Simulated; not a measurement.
# PdLi2Sn2, a composed functional: a self-consistent calculation at fixed positions

Program: an electronic-structure code (development build), plane waves with its own PAW datasets. The cell is a known structure type with other elements put in, at an estimated volume. It was generated, and needn't be a real material.

## Input

Lengths are in Å, energies in eV and positions fractional. Keys for the starting density, mixing and convergence are left out.

```yaml
crystal:
  lattice:
    - [0.0, 3.5015935, 0.0]
    - [4.40200334, 0.0, 0.0]
    - [2.20100117, 1.75079675, -5.50485719]
  atoms:
    - { symbol: Pd, position: [0.0, 0.0, 0.0] }
    - { symbol: Li, position: [0.265, 0.265, 0.47] }
    - { symbol: Li, position: [0.735, 0.735, 0.53] }
    - { symbol: Sn, position: [0.643, 0.143, 0.714] }
    - { symbol: Sn, position: [0.357, 0.857, 0.286] }
kpoints:
  mp_grid: { grid: [4, 3, 2], shift: [0, 0, 0] }
magnetization:
  spin_polarized: false
scf:
  occupations: { method: fermi_dirac }
hamiltonian:
  pseudopotentials: { kind: paw }
  xc: { preset: r2scan0, exx: 0.055 }
basis:
  ecutwfc: 500
```

## Result

The hybrid ran on the mesh above. Its free energy and density were then corrected to a 5×5×3 mesh, by adding the change that an r2SCAN run showed between the two meshes.

- Free energy: -19468.6182 eV per cell, -3893.7236 eV per atom (its zero depends on the PAW datasets)
- Valence electrons: 52
- k-points at the start of the run: 14
- Spin: not polarised

Electrons near each atom are the smooth valence density's integral over a sphere (radii in Å: Pd 1.40, Li 1.40, Sn 1.40). The spheres may overlap, only waves up to 11 Å⁻¹ are summed, and the values aren't ionic charges.

| Atom | Electrons |
|---|---|
| Pd 1 | 17.98 |
| Li 2 | 3.78 |
| Li 3 | 3.78 |
| Sn 4 | 12.81 |
| Sn 5 | 12.81 |

Long-wave Fourier components of the smooth valence density, as its integral over the cell times exp(-iG·r), in electrons:

| h k l | d, Å | Re | Im |
|---|---|---|---|
| 0 0 1 | 5.505 | 5.53 | 0.00 |
| 0 1 0 | 4.087 | 26.3 | 0.00 |
| 0 1 1 | 4.087 | 26.3 | 0.00 |
| 1 0 0 | 3.337 | 1.33 | 0.00 |
| 1 0 1 | 3.337 | 1.33 | 0.00 |
| 0 1 2 | 2.819 | -1.95 | 0.00 |
| 0 1 -1 | 2.819 | -1.95 | 0.00 |
| 0 0 2 | 2.752 | 0.83 | 0.00 |
| 1 1 1 | 2.740 | -0.70 | 0.00 |
| 1 -1 0 | 2.740 | -0.68 | 0.00 |
| 1 0 2 | 2.533 | 23.3 | 0.00 |
| 1 0 -1 | 2.533 | 23.3 | 0.00 |
| 1 1 0 | 2.453 | 9.44 | 0.00 |
| 1 1 2 | 2.453 | 9.43 | 0.00 |

This state isn't known to be the ground state.
